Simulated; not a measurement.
# Cl4, a composed functional: a self-consistent calculation at fixed positions

Program: an electronic-structure code (development build), plane waves with its own PAW datasets. The cell is a known structure type with other elements put in, at an estimated volume. It was generated, and needn't be a real material.

## Input

Lengths are in Å, energies in eV and positions fractional. Keys for the starting density, mixing and convergence are left out.

```yaml
crystal:
  lattice:
    - [3.721065, 2.219108, 0.0]
    - [3.721065, -2.219108, 0.0]
    - [2.076652, 0.0, -9.629291]
  atoms:
    - { symbol: Cl, position: [0.602, 0.968, 0.9003] }
    - { symbol: Cl, position: [0.032, 0.398, 0.5997] }
    - { symbol: Cl, position: [0.398, 0.032, 0.0997] }
    - { symbol: Cl, position: [0.968, 0.602, 0.4003] }
kpoints:
  mp_grid: { grid: [5, 5, 2], shift: [0.5, 0.5, 0.5] }
magnetization:
  spin_polarized: false
scf:
  occupations: { method: gaussian, width: 0.0322 }
  lower_state_search: "off"
hamiltonian:
  pseudopotentials: { kind: paw }
  xc: { exchange: r2scan, correlation: pbe }
basis:
  ecutwfc: 500
```

## Result

- Free energy: -4334.4899 eV per cell, -1083.6225 eV per atom (its zero depends on the PAW datasets)
- Energy extrapolated to zero smearing: -4334.4899 eV per cell
- Valence electrons: 28
- k-points at the start of the run: 15
- Spin: not polarised

Electrons near each atom are the smooth valence density's integral over a sphere (radii in Å: Cl 1.28). The spheres may overlap, only waves up to 11 Å⁻¹ are summed, and the values aren't ionic charges.

| Atom | Electrons |
|---|---|
| Cl 1 | 6.21 |
| Cl 2 | 6.21 |
| Cl 3 | 6.21 |
| Cl 4 | 6.21 |

Long-wave Fourier components of the smooth valence density, as its integral over the cell times exp(-iG·r), in electrons:

| h k l | d, Å | Re | Im |
|---|---|---|---|
| 0 0 2 | 4.815 | 6.70 | 0.00 |
| 0 1 0 | 3.789 | 1.47 | 0.00 |
| 1 0 0 | 3.789 | 1.47 | 0.00 |
| 0 1 1 | 3.666 | 14.3 | 0.00 |
| 1 0 1 | 3.666 | -14.3 | 0.00 |
| 1 1 0 | 3.637 | -15.2 | 0.00 |
| 0 1 -1 | 3.401 | 9.58 | 0.00 |
| 1 0 -1 | 3.401 | -9.58 | 0.00 |
| 1 1 2 | 3.251 | -10.4 | 0.00 |
| 0 1 2 | 3.150 | -4.96 | 0.00 |
| 1 0 2 | 3.150 | -4.96 | 0.00 |
| 0 1 -2 | 2.830 | 5.22 | 0.00 |
| 1 0 -2 | 2.830 | 5.22 | 0.00 |
| 1 1 -2 | 2.646 | 1.33 | 0.00 |

This state isn't known to be the ground state.
